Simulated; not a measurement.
# Ru4Si4Lu4, a composed functional: a self-consistent calculation at fixed positions

Program: an electronic-structure code (development build), plane waves with its own PAW datasets. The cell is disordered. It was generated, and needn't be a real material.

## Input

Lengths are in Å, energies in eV and positions fractional. Keys for the starting density, mixing and convergence are left out.

```yaml
crystal:
  lattice:
    - [4.545021, 0.729928, -0.709617]
    - [0.966337, 6.774766, 0.09312]
    - [1.177622, 0.097938, 6.97494]
  atoms:
    - { symbol: Ru, position: [0.030281, 0.332362, 0.409506] }
    - { symbol: Ru, position: [0.383882, 0.781173, 0.920246] }
    - { symbol: Ru, position: [0.143339, 0.598269, 0.178778] }
    - { symbol: Ru, position: [0.694415, 0.684322, 0.410375] }
    - { symbol: Si, position: [0.486687, 0.410574, 0.438385] }
    - { symbol: Si, position: [0.424148, 0.331061, 0.012888] }
    - { symbol: Si, position: [0.687581, 0.518658, 0.124717] }
    - { symbol: Si, position: [0.428833, 0.03212, 0.122002] }
    - { symbol: Lu, position: [0.120858, 0.53891, 0.722167] }
    - { symbol: Lu, position: [0.456597, 0.025236, 0.601688] }
    - { symbol: Lu, position: [0.941392, 0.99069, 0.286116] }
    - { symbol: Lu, position: [0.889529, 0.175533, 0.81973] }
kpoints:
  mp_grid: { grid: [4, 3, 3], shift: [0.0, 0.0, 0.5] }
magnetization:
  spin_polarized: false
scf:
  occupations: { method: fermi_dirac }
  lower_state_search: "off"
hamiltonian:
  pseudopotentials: { kind: paw }
  xc: { exchange: r2scan, correlation: pbesol }
basis:
  ecutwfc: 500
```

## Result

- Free energy: -85178.0724 eV per cell, -7098.1727 eV per atom (its zero depends on the PAW datasets)
- Energy extrapolated to zero smearing: -85177.9345 eV per cell
- Valence electrons: 180
- k-points at the start of the run: 19
- Spin: not polarised

Electrons near each atom are the smooth valence density's integral over a sphere (radii in Å: Ru 1.40, Si 1.40, Lu 1.40). The spheres may overlap, only waves up to 11 Å⁻¹ are summed, and the values aren't ionic charges.

| Atom | Electrons |
|---|---|
| Ru 1 | 15.64 |
| Ru 2 | 15.35 |
| Ru 3 | 15.70 |
| Ru 4 | 15.54 |
| Si 5 | 4.00 |
| Si 6 | 4.21 |
| Si 7 | 4.16 |
| Si 8 | 3.82 |
| Lu 9 | 23.07 |
| Lu 10 | 23.13 |
| Lu 11 | 23.19 |
| Lu 12 | 23.01 |

Long-wave Fourier components of the smooth valence density, as its integral over the cell times exp(-iG·r), in electrons:

| h k l | d, Å | Re | Im |
|---|---|---|---|
| 0 0 1 | 7.065 | -18.6 | 7.11 |
| 0 1 0 | 6.540 | 7.46 | 1.40 |
| 0 1 1 | 4.920 | 9.80 | 4.81 |
| 0 1 -1 | 4.688 | -20.8 | 8.07 |
| 1 0 0 | 4.456 | 29.3 | -8.25 |
| 1 1 0 | 4.311 | -5.18 | -0.25 |
| 1 0 -1 | 3.770 | -10.2 | 5.70 |
| 1 0 1 | 3.769 | 14.9 | -21.6 |
| 1 1 1 | 3.733 | 41.9 | -6.88 |
| 1 1 -1 | 3.630 | 31.1 | 14.0 |
| 0 0 2 | 3.533 | -29.5 | 16.5 |
| 0 2 0 | 3.270 | 24.0 | -29.3 |
| 1 -1 0 | 3.267 | -28.1 | 39.3 |
| 0 1 2 | 3.173 | 7.54 | 7.05 |

This state isn't known to be the ground state.
